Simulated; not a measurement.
# RbZn4Zr3, PBE: a self-consistent calculation at fixed positions

Program: an electronic-structure code (development build), plane waves with its own PAW datasets. The cell is a known structure type with other elements put in, at an estimated volume. It was generated, and needn't be a real material.

## Input

Lengths are in Å, energies in eV and positions fractional. Keys for the starting density, mixing and convergence are left out.

```yaml
crystal:
  lattice:
    - [4.110622, 0.0, 0.0]
    - [0.0, 4.110622, 0.0]
    - [0.0, 0.0, 10.196303]
  atoms:
    - { symbol: Rb, position: [0.0, 0.0, 0.5] }
    - { symbol: Zn, position: [0.0, 0.5, 0.15773] }
    - { symbol: Zn, position: [0.5, 0.0, 0.15773] }
    - { symbol: Zn, position: [0.0, 0.5, 0.84227] }
    - { symbol: Zn, position: [0.5, 0.0, 0.84227] }
    - { symbol: Zr, position: [0.5, 0.5, 0.28642] }
    - { symbol: Zr, position: [0.5, 0.5, 0.71358] }
    - { symbol: Zr, position: [0.0, 0.0, 0.0] }
kpoints:
  mp_grid: { grid: [5, 5, 2], shift: [0.0, 0.0, 0.5] }
magnetization:
  spin_polarized: false
scf:
  occupations: { method: fermi_dirac }
  lower_state_search: "off"
hamiltonian:
  pseudopotentials: { kind: paw }
  xc: pbe
basis:
  ecutwfc: 420
```

## Result

- Free energy: -29088.1951 eV per cell, -3636.0244 eV per atom (its zero depends on the PAW datasets)
- Energy extrapolated to zero smearing: -29088.1012 eV per cell
- Valence electrons: 93
- k-points at the start of the run: 6
- Spin: not polarised

Electrons near each atom are the smooth valence density's integral over a sphere (radii in Å: Rb 1.40, Zn 1.40, Zr 1.40). The spheres may overlap, only waves up to 11 Å⁻¹ are summed, and the values aren't ionic charges.

| Atom | Electrons |
|---|---|
| Rb 1 | 7.48 |
| Zn 2 | 11.76 |
| Zn 3 | 11.76 |
| Zn 4 | 11.76 |
| Zn 5 | 11.76 |
| Zr 6 | 10.28 |
| Zr 7 | 10.28 |
| Zr 8 | 10.35 |

Long-wave Fourier components of the smooth valence density, as its integral over the cell times exp(-iG·r), in electrons:

| h k l | d, Å | Re | Im |
|---|---|---|---|
| 0 0 1 | 10.196 | 23.3 | 0.00 |
| 0 0 2 | 5.098 | -17.5 | 0.00 |
| 0 1 0 | 4.111 | -2.27 | 0.00 |
| 1 0 0 | 4.111 | -2.27 | 0.00 |
| 0 1 1 | 3.812 | 5.41 | 0.00 |
| 0 1 -1 | 3.812 | 5.41 | 0.00 |
| 1 0 1 | 3.812 | 5.41 | 0.00 |
| 1 0 -1 | 3.812 | 5.41 | 0.00 |
| 0 0 3 | 3.399 | -25.1 | 0.00 |
| 0 1 2 | 3.200 | 22.1 | 0.00 |
| 0 1 -2 | 3.200 | 22.1 | 0.00 |
| 1 0 2 | 3.200 | 22.1 | 0.00 |
| 1 0 -2 | 3.200 | 22.1 | 0.00 |
| 1 1 0 | 2.907 | -12.0 | 0.00 |

This state isn't known to be the ground state.
